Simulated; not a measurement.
# Al4N12Ti16, r2SCAN: a self-consistent calculation at fixed positions

Program: an electronic-structure code (development build), plane waves with its own PAW datasets. The cell is strained, with displaced atoms. It was generated, and needn't be a real material.

## Input

Lengths are in Å, energies in eV and positions fractional. Keys for the starting density, mixing and convergence are left out.

```yaml
crystal:
  lattice:
    - [4.482116, 2.620961, -0.122368]
    - [-1.492938, 2.619055, 0.011432]
    - [0.971286, 2.421138, 23.747442]
  atoms:
    - { symbol: Al, position: [0.05254, 0.370825, 0.2502] }
    - { symbol: Al, position: [0.54705, 0.878048, 0.250079] }
    - { symbol: Al, position: [0.463062, 0.130229, 0.751207] }
    - { symbol: Al, position: [0.947048, 0.621305, 0.751827] }
    - { symbol: "N", position: [0.996387, 0.990466, 0.998818] }
    - { symbol: "N", position: [0.498179, 0.493717, 0.002009] }
    - { symbol: "N", position: [0.260766, 0.249808, 0.49968] }
    - { symbol: "N", position: [0.748195, 0.75674, 0.499138] }
    - { symbol: Ti, position: [0.424342, 0.434053, 0.154829] }
    - { symbol: Ti, position: [0.921766, 0.912924, 0.154911] }
    - { symbol: Ti, position: [0.172947, 0.163147, 0.654956] }
    - { symbol: Ti, position: [0.680249, 0.689769, 0.652734] }
    - { symbol: Ti, position: [0.333005, 0.34019, 0.343724] }
    - { symbol: Ti, position: [0.818094, 0.8362, 0.344279] }
    - { symbol: Ti, position: [0.077071, 0.080405, 0.845776] }
    - { symbol: Ti, position: [0.579006, 0.575979, 0.846347] }
    - { symbol: Ti, position: [0.131744, 0.473011, 0.054356] }
    - { symbol: Ti, position: [0.645455, 0.987655, 0.053104] }
    - { symbol: Ti, position: [0.064217, 0.724582, 0.552719] }
    - { symbol: Ti, position: [0.556411, 0.216592, 0.554517] }
    - { symbol: Ti, position: [0.4429, 0.780973, 0.446921] }
    - { symbol: Ti, position: [0.949907, 0.279155, 0.445486] }
    - { symbol: Ti, position: [0.351588, 0.029243, 0.946231] }
    - { symbol: Ti, position: [0.860843, 0.517665, 0.946153] }
    - { symbol: "N", position: [0.279639, 0.946749, 0.106057] }
    - { symbol: "N", position: [0.781973, 0.443412, 0.106962] }
    - { symbol: "N", position: [0.366901, 0.710389, 0.604909] }
    - { symbol: "N", position: [0.858561, 0.198642, 0.607191] }
    - { symbol: "N", position: [0.133365, 0.802762, 0.395978] }
    - { symbol: "N", position: [0.62702, 0.305416, 0.395423] }
    - { symbol: "N", position: [0.218093, 0.548486, 0.896092] }
    - { symbol: "N", position: [0.719678, 0.052383, 0.895359] }
kpoints:
  mp_grid: { grid: [4, 6, 1], shift: [0.0, 0.0, 0.0] }
magnetization:
  spin_polarized: false
scf:
  occupations: { method: fermi_dirac, width: 0.0164 }
  lower_state_search: "off"
hamiltonian:
  pseudopotentials: { kind: paw }
  xc: r2scan
basis:
  ecutwfc: 500
```

## Result

- Free energy: -46900.9151 eV per cell, -1465.6536 eV per atom (its zero depends on the PAW datasets)
- Energy extrapolated to zero smearing: -46900.9116 eV per cell
- Valence electrons: 264
- k-points at the start of the run: 14
- Spin: not polarised

Electrons near each atom are the smooth valence density's integral over a sphere (radii in Å: Al 1.40, N 1.02, Ti 1.40). The spheres may overlap, only waves up to 11 Å⁻¹ are summed, and the values aren't ionic charges.

| Atom | Electrons |
|---|---|
| Al 1 | 2.13 |
| Al 2 | 2.15 |
| Al 3 | 2.10 |
| Al 4 | 2.12 |
| N 5 | 5.05 |
| N 6 | 5.01 |
| N 7 | 5.05 |
| N 8 | 5.02 |
| Ti 9 | 11.29 |
| Ti 10 | 11.32 |
| Ti 11 | 11.24 |
| Ti 12 | 11.40 |
| Ti 13 | 11.24 |
| Ti 14 | 11.20 |
| Ti 15 | 11.27 |
| Ti 16 | 11.29 |
| Ti 17 | 11.46 |
| Ti 18 | 11.49 |
| Ti 19 | 11.42 |
| Ti 20 | 11.54 |
| Ti 21 | 11.57 |
| Ti 22 | 11.47 |
| Ti 23 | 11.49 |
| Ti 24 | 11.55 |
| N 25 | 5.06 |
| N 26 | 5.09 |
| N 27 | 5.09 |
| N 28 | 5.09 |
| N 29 | 5.05 |
| N 30 | 5.07 |
| N 31 | 5.09 |
| N 32 | 5.08 |

Long-wave Fourier components of the smooth valence density, as the integral over the cell of the density times exp(-iG·r), in electrons:

| h k l | d, Å | Re | Im |
|---|---|---|---|
| 0 0 1 | 23.783 | 0.16 | -0.36 |
| 0 0 2 | 11.891 | 56.5 | -0.05 |
| 0 0 3 | 7.928 | -0.15 | 1.09 |
| 0 0 4 | 5.946 | -48.4 | 0.22 |
| 1 0 0 | 5.183 | 0.01 | 0.41 |
| 1 0 1 | 5.131 | 2.07 | 1.59 |
| 1 0 -1 | 5.000 | 1.85 | -0.12 |
| 1 0 2 | 4.864 | 0.95 | -1.27 |
| 0 0 5 | 4.756 | -0.54 | -0.41 |
| 1 0 -2 | 4.647 | -0.15 | -0.27 |
| 1 0 3 | 4.467 | 0.64 | 0.56 |
| 1 0 -3 | 4.220 | -0.10 | 1.73 |
| 1 0 4 | 4.033 | 1.24 | 0.33 |
| 0 0 6 | 3.964 | 22.2 | 1.68 |

This state isn't known to be the ground state.
